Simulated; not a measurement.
# CsF2, PBE: a self-consistent calculation at fixed positions

Program: an electronic-structure code (development build), plane waves with its own PAW datasets. The system is an isolated atom, molecule or cluster in a periodic box.

## Input

Lengths are in Å, energies in eV and positions fractional. Keys for the starting density, mixing and convergence are left out.

```yaml
crystal:
  lattice:
    - [14.741005, 0.0, 0.0]
    - [0.0, 15.109175, 0.0]
    - [0.0, 0.0, 12.079362]
  atoms:
    - { symbol: Cs, position: [0.423237654, 0.427894191, 0.527698857] }
    - { symbol: F, position: [0.387022198, 0.62240848, 0.472301143] }
    - { symbol: F, position: [0.612977802, 0.37759152, 0.475340242] }
kpoints:
  mp_grid: { grid: [1, 1, 1], shift: [0.0, 0.0, 0.0] }
magnetization:
  spin_polarized: true
scf:
  occupations: { method: gaussian, width: 0.029 }
hamiltonian:
  pseudopotentials: { kind: paw }
  xc: pbe
basis:
  ecutwfc: 420
```

## Result

- Free energy: -7285.5583 eV per cell, -2428.5194 eV per atom (its zero depends on the PAW datasets)
- Energy extrapolated to zero smearing: -7285.5511 eV per cell
- Valence electrons: 23
- k-points at the start of the run: 1
- Spin: collinear
- Total spin moment of the cell: about 1.0 μB

Electrons near each atom are the smooth valence density's integral over a sphere (radii in Å: Cs 1.40, F 0.96). The spheres may overlap, only waves up to 11 Å⁻¹ are summed, and the values aren't ionic charges. The spin moments are the program's own, from other spheres that don't overlap.

| Atom | Electrons | Spin moment, μB |
|---|---|---|
| Cs 1 | 6.66 | 0.00 |
| F 2 | 6.46 | 0.51 |
| F 3 | 6.47 | 0.48 |

Long-wave Fourier components of the smooth valence density, as its integral over the cell times exp(-iG·r), in electrons:

| h k l | d, Å | Re | Im |
|---|---|---|---|
| 0 1 0 | 15.109 | -17.6 | -3.46 |
| 1 0 0 | 14.741 | -18.0 | -3.64 |
| 0 0 1 | 12.079 | -21.9 | -1.04 |
| 1 1 0 | 10.551 | 18.9 | 6.09 |
| 1 -1 0 | 10.551 | 8.85 | 0.21 |
| 0 1 1 | 9.435 | 17.4 | 3.75 |
| 0 1 -1 | 9.435 | 16.1 | 2.70 |
| 1 0 1 | 9.343 | 17.7 | 4.00 |
| 1 0 -1 | 9.343 | 16.6 | 2.73 |
| 1 1 1 | 7.947 | -19.1 | -7.23 |
| 1 1 -1 | 7.947 | -17.1 | -4.07 |
| 1 -1 1 | 7.947 | -8.17 | 0.85 |
| 1 -1 -1 | 7.947 | -8.36 | -1.21 |
| 0 2 0 | 7.555 | 4.75 | 5.54 |

This state isn't known to be the ground state.
